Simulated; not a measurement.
# Li3O8W2, r2SCAN: a self-consistent calculation at fixed positions

Program: an electronic-structure code (development build), plane waves with its own PAW datasets. The cell is a crystal's, with a point defect. It was generated, and needn't be a real material.

## Input

Lengths are in Å, energies in eV and positions fractional. Keys for the starting density, mixing and convergence are left out.

```yaml
crystal:
  lattice:
    - [5.097845, 3.12072, 0.096537]
    - [5.0295, -3.008601, 0.128839]
    - [-0.064422, 0.027687, -5.112032]
  atoms:
    - { symbol: Li, position: [0.192807, 0.464309, 0.805039] }
    - { symbol: Li, position: [0.53437, 0.815234, 0.694453] }
    - { symbol: Li, position: [0.462347, 0.186848, 0.303992] }
    - { symbol: O, position: [0.4742, 0.238932, 0.624335] }
    - { symbol: O, position: [0.762714, 0.511199, 0.880896] }
    - { symbol: O, position: [0.511705, 0.764399, 0.380115] }
    - { symbol: O, position: [0.238784, 0.485157, 0.118916] }
    - { symbol: O, position: [0.031423, 0.193211, 0.440415] }
    - { symbol: O, position: [0.811714, 0.960539, 0.057487] }
    - { symbol: O, position: [0.960026, 0.822079, 0.562323] }
    - { symbol: O, position: [0.197057, 0.030576, 0.939399] }
    - { symbol: W, position: [0.832272, 0.16951, 0.750105] }
    - { symbol: W, position: [0.167317, 0.828996, 0.249192] }
kpoints:
  mp_grid: { grid: [4, 4, 4], shift: [0.0, 0.5, 0.5] }
magnetization:
  spin_polarized: false
scf:
  occupations: { method: gaussian, width: 0.0116 }
  lower_state_search: "off"
hamiltonian:
  pseudopotentials: { kind: paw }
  xc: r2scan
basis:
  ecutwfc: 500
```

## Result

- Free energy: -25960.7699 eV per cell, -1996.9823 eV per atom (its zero depends on the PAW datasets)
- Energy extrapolated to zero smearing: -25960.7691 eV per cell
- Valence electrons: 85
- k-points at the start of the run: 32
- Spin: not polarised

Electrons near each atom are the smooth valence density's integral over a sphere (radii in Å: Li 1.40, O 0.95, W 1.40). The spheres may overlap, only waves up to 11 Å⁻¹ are summed, and the values aren't ionic charges.

| Atom | Electrons |
|---|---|
| Li 1 | 4.19 |
| Li 2 | 4.00 |
| Li 3 | 3.94 |
| O 4 | 5.65 |
| O 5 | 5.56 |
| O 6 | 5.58 |
| O 7 | 5.68 |
| O 8 | 5.61 |
| O 9 | 5.63 |
| O 10 | 5.69 |
| O 11 | 5.64 |
| W 12 | 12.48 |
| W 13 | 12.46 |

Long-wave Fourier components of the smooth valence density, as its integral over the cell times exp(-iG·r), in electrons:

| h k l | d, Å | Re | Im |
|---|---|---|---|
| 1 0 0 | 5.295 | 11.3 | -2.54 |
| 0 1 0 | 5.191 | 14.6 | -0.56 |
| 0 0 1 | 5.109 | -0.53 | 2.46 |
| 1 1 0 | 5.061 | 16.4 | 1.95 |
| 1 0 -1 | 3.692 | 20.9 | -1.26 |
| 0 1 -1 | 3.692 | -19.3 | 1.64 |
| 1 0 1 | 3.661 | -13.6 | -0.14 |
| 1 1 -1 | 3.660 | -1.18 | 1.93 |
| 0 1 1 | 3.592 | 11.7 | -1.30 |
| 1 1 1 | 3.534 | 1.97 | -0.26 |
| 1 -1 0 | 3.064 | 2.27 | 1.95 |
| 2 1 0 | 2.984 | 14.4 | 1.98 |
| 1 2 0 | 2.928 | 12.3 | -0.53 |
| 2 0 0 | 2.647 | -3.26 | 0.51 |

This state isn't known to be the ground state.
